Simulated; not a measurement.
# TlC, r2SCAN: a self-consistent calculation at fixed positions

Program: an electronic-structure code (development build), plane waves with its own PAW datasets. The system is an isolated atom, molecule or cluster in a periodic box.

## Input

Lengths are in Å, energies in eV and positions fractional. Keys for the starting density, mixing and convergence are left out.

```yaml
crystal:
  lattice:
    - [13.071851, 0.0, 0.0]
    - [0.0, 11.239106, 0.0]
    - [0.0, 0.0, 11.871869]
  atoms:
    - { symbol: Tl, position: [0.431397755, 0.486143519, 0.456702598], spin: 0.5 }
    - { symbol: C, position: [0.568602245, 0.513856481, 0.543297402], spin: 0.5 }
kpoints:
  mp_grid: { grid: [1, 1, 1], shift: [0.0, 0.0, 0.0] }
magnetization:
  spin_polarized: true
scf:
  occupations: { method: fermi_dirac }
hamiltonian:
  pseudopotentials: { kind: paw }
  xc: r2scan
basis:
  ecutwfc: 500
```

## Result

- Free energy: -11703.3185 eV per cell, -5851.6593 eV per atom (its zero depends on the PAW datasets)
- Energy extrapolated to zero smearing: -11703.3185 eV per cell
- Valence electrons: 17
- k-points at the start of the run: 1
- Spin: collinear
- Total spin moment of the cell: about 3.0 μB

Electrons near each atom are the smooth valence density's integral over a sphere (radii in Å: Tl 1.40, C 1.06). The spheres may overlap, only waves up to 11 Å⁻¹ are summed, and the values aren't ionic charges. The spin moments are the program's own, from other spheres that don't overlap.

| Atom | Electrons | Spin moment, μB |
|---|---|---|
| Tl 1 | 11.33 | 0.05 |
| C 2 | 3.25 | 1.47 |

Long-wave Fourier components of the smooth valence density, as its integral over the cell times exp(-iG·r), in electrons:

| h k l | d, Å | Re | Im |
|---|---|---|---|
| 1 0 0 | 13.072 | -14.8 | -3.41 |
| 0 0 1 | 11.872 | -15.6 | -2.18 |
| 0 1 0 | 11.239 | -16.1 | -0.71 |
| 1 0 1 | 8.788 | 11.8 | 5.01 |
| 1 0 -1 | 8.788 | 15.5 | 1.25 |
| 1 1 0 | 8.522 | 13.5 | 3.85 |
| 1 -1 0 | 8.522 | 14.7 | 2.64 |
| 0 1 1 | 8.162 | 14.5 | 2.73 |
| 0 1 -1 | 8.162 | 15.2 | -1.43 |
| 1 1 1 | 6.923 | -10.4 | -5.25 |
| 1 1 -1 | 6.923 | -14.5 | -1.84 |
| 1 -1 1 | 6.923 | -12.1 | -4.31 |
| 1 -1 -1 | 6.923 | -14.9 | -0.54 |
| 2 0 0 | 6.536 | 9.42 | 5.52 |

This state isn't known to be the ground state.
